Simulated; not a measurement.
# In4S4, LDA: a self-consistent calculation at fixed positions

Program: an electronic-structure code (development build), plane waves with its own PAW datasets. The cell is a known structure type with other elements put in, at an estimated volume, with no exact symmetry. It was generated, and needn't be a real material.

## Input

Lengths are in Å, energies in eV and positions fractional. Keys for the starting density, mixing and convergence are left out.

```yaml
crystal:
  lattice:
    - [4.46550673, 0.00294329, -0.05210767]
    - [0.00705121, 10.57581, -0.46547219]
    - [-0.04621912, -0.17233185, 3.95905431]
  atoms:
    - { symbol: In, position: [0.126682, 0.125506, 0.26574] }
    - { symbol: In, position: [0.878233, 0.887567, 0.757097] }
    - { symbol: In, position: [0.638586, 0.376223, 0.749608] }
    - { symbol: In, position: [0.373973, 0.625588, 0.260471] }
    - { symbol: S, position: [0.500815, 0.857562, 0.25695] }
    - { symbol: S, position: [0.500653, 0.141378, 0.76796] }
    - { symbol: S, position: [0.990054, 0.654864, 0.747878] }
    - { symbol: S, position: [0.001084, 0.350084, 0.240674] }
kpoints:
  mp_grid: { grid: [4, 2, 5], shift: [0.0, 0.5, 0.0] }
magnetization:
  spin_polarized: false
scf:
  occupations: { method: fermi_dirac }
  lower_state_search: "off"
hamiltonian:
  pseudopotentials: { kind: paw }
  xc: lda
basis:
  ecutwfc: 420
```

## Result

- Free energy: -25309.1119 eV per cell, -3163.6390 eV per atom (its zero depends on the PAW datasets)
- Energy extrapolated to zero smearing: -25309.0502 eV per cell
- Valence electrons: 76
- k-points at the start of the run: 20
- Spin: not polarised

Electrons near each atom are the smooth valence density's integral over a sphere (radii in Å: In 1.40, S 1.32). The spheres may overlap, only waves up to 11 Å⁻¹ are summed, and the values aren't ionic charges.

| Atom | Electrons |
|---|---|
| In 1 | 11.45 |
| In 2 | 11.41 |
| In 3 | 11.41 |
| In 4 | 11.38 |
| S 5 | 5.26 |
| S 6 | 5.26 |
| S 7 | 5.25 |
| S 8 | 5.30 |

Long-wave Fourier components of the smooth valence density, as its integral over the cell times exp(-iG·r), in electrons:

| h k l | d, Å | Re | Im |
|---|---|---|---|
| 0 1 0 | 10.546 | 1.19 | -0.50 |
| 0 2 0 | 5.273 | -3.31 | -0.05 |
| 1 0 0 | 4.465 | 0.70 | 0.57 |
| 1 -1 0 | 4.112 | 8.88 | 0.36 |
| 1 1 0 | 4.111 | 10.0 | -0.94 |
| 0 0 1 | 3.947 | -0.65 | 0.04 |
| 0 1 -1 | 3.807 | -0.02 | -0.70 |
| 0 1 1 | 3.595 | 0.37 | 0.35 |
| 0 3 0 | 3.515 | 1.91 | 0.74 |
| 1 -2 0 | 3.408 | 23.8 | 0.35 |
| 1 2 0 | 3.407 | -23.6 | 1.65 |
| 0 2 -1 | 3.301 | 20.6 | 0.03 |
| 0 2 1 | 3.035 | -19.9 | 2.63 |
| 1 0 -1 | 2.992 | 21.7 | 0.49 |

This state isn't known to be the ground state.
